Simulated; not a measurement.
# Li2Se, r2SCAN: a self-consistent calculation at fixed positions

Program: an electronic-structure code (development build), plane waves with its own PAW datasets. The cell is strained, with displaced atoms. It was generated, and needn't be a real material.

## Input

Lengths are in Å, energies in eV and positions fractional. Keys for the starting density, mixing and convergence are left out.

```yaml
crystal:
  lattice:
    - [0.004173, 2.880365, 3.067739]
    - [2.974102, 0.029558, 3.042354]
    - [3.003792, 2.88467, -0.000132]
  atoms:
    - { symbol: Li, position: [0.268162, 0.322696, 0.117994] }
    - { symbol: Li, position: [0.722628, 0.757006, 0.801709] }
    - { symbol: Se, position: [0.022615, 0.019824, 0.952164] }
kpoints:
  mp_grid: { grid: [5, 5, 5], shift: [0.0, 0.5, 0.0] }
magnetization:
  spin_polarized: false
scf:
  occupations: { method: fermi_dirac }
  lower_state_search: "off"
hamiltonian:
  pseudopotentials: { kind: paw }
  xc: r2scan
basis:
  ecutwfc: 500
```

## Result

- Free energy: -5892.3654 eV per cell, -1964.1218 eV per atom (its zero depends on the PAW datasets)
- Energy extrapolated to zero smearing: -5892.3654 eV per cell
- Valence electrons: 22
- k-points at the start of the run: 63
- Spin: not polarised

Electrons near each atom are the smooth valence density's integral over a sphere (radii in Å: Li 1.40, Se 1.40). The spheres may overlap, only waves up to 11 Å⁻¹ are summed, and the values aren't ionic charges.

| Atom | Electrons |
|---|---|
| Li 1 | 2.87 |
| Li 2 | 2.87 |
| Se 3 | 15.23 |

Long-wave Fourier components of the smooth valence density, as its integral over the cell times exp(-iG·r), in electrons:

| h k l | d, Å | Re | Im |
|---|---|---|---|
| 1 1 1 | 3.440 | 11.1 | 0.38 |
| 0 0 1 | 3.439 | 13.5 | 4.07 |
| 1 0 0 | 3.431 | 11.3 | -1.72 |
| 0 1 0 | 3.393 | 11.0 | -1.26 |
| 1 1 0 | 3.055 | 7.31 | -2.16 |
| 0 1 1 | 2.987 | 7.34 | 1.92 |
| 1 0 1 | 2.868 | 7.34 | 0.76 |
| 1 0 -1 | 2.145 | 9.77 | -4.07 |
| 1 2 1 | 2.127 | 11.1 | -1.41 |
| 2 1 1 | 2.100 | 11.1 | -0.69 |
| 0 1 -1 | 2.082 | 9.24 | -4.36 |
| 1 1 2 | 2.081 | 9.64 | 3.23 |
| 1 -1 0 | 2.057 | 10.8 | 0.69 |
| 2 1 0 | 1.834 | 7.76 | -3.04 |

This state isn't known to be the ground state.
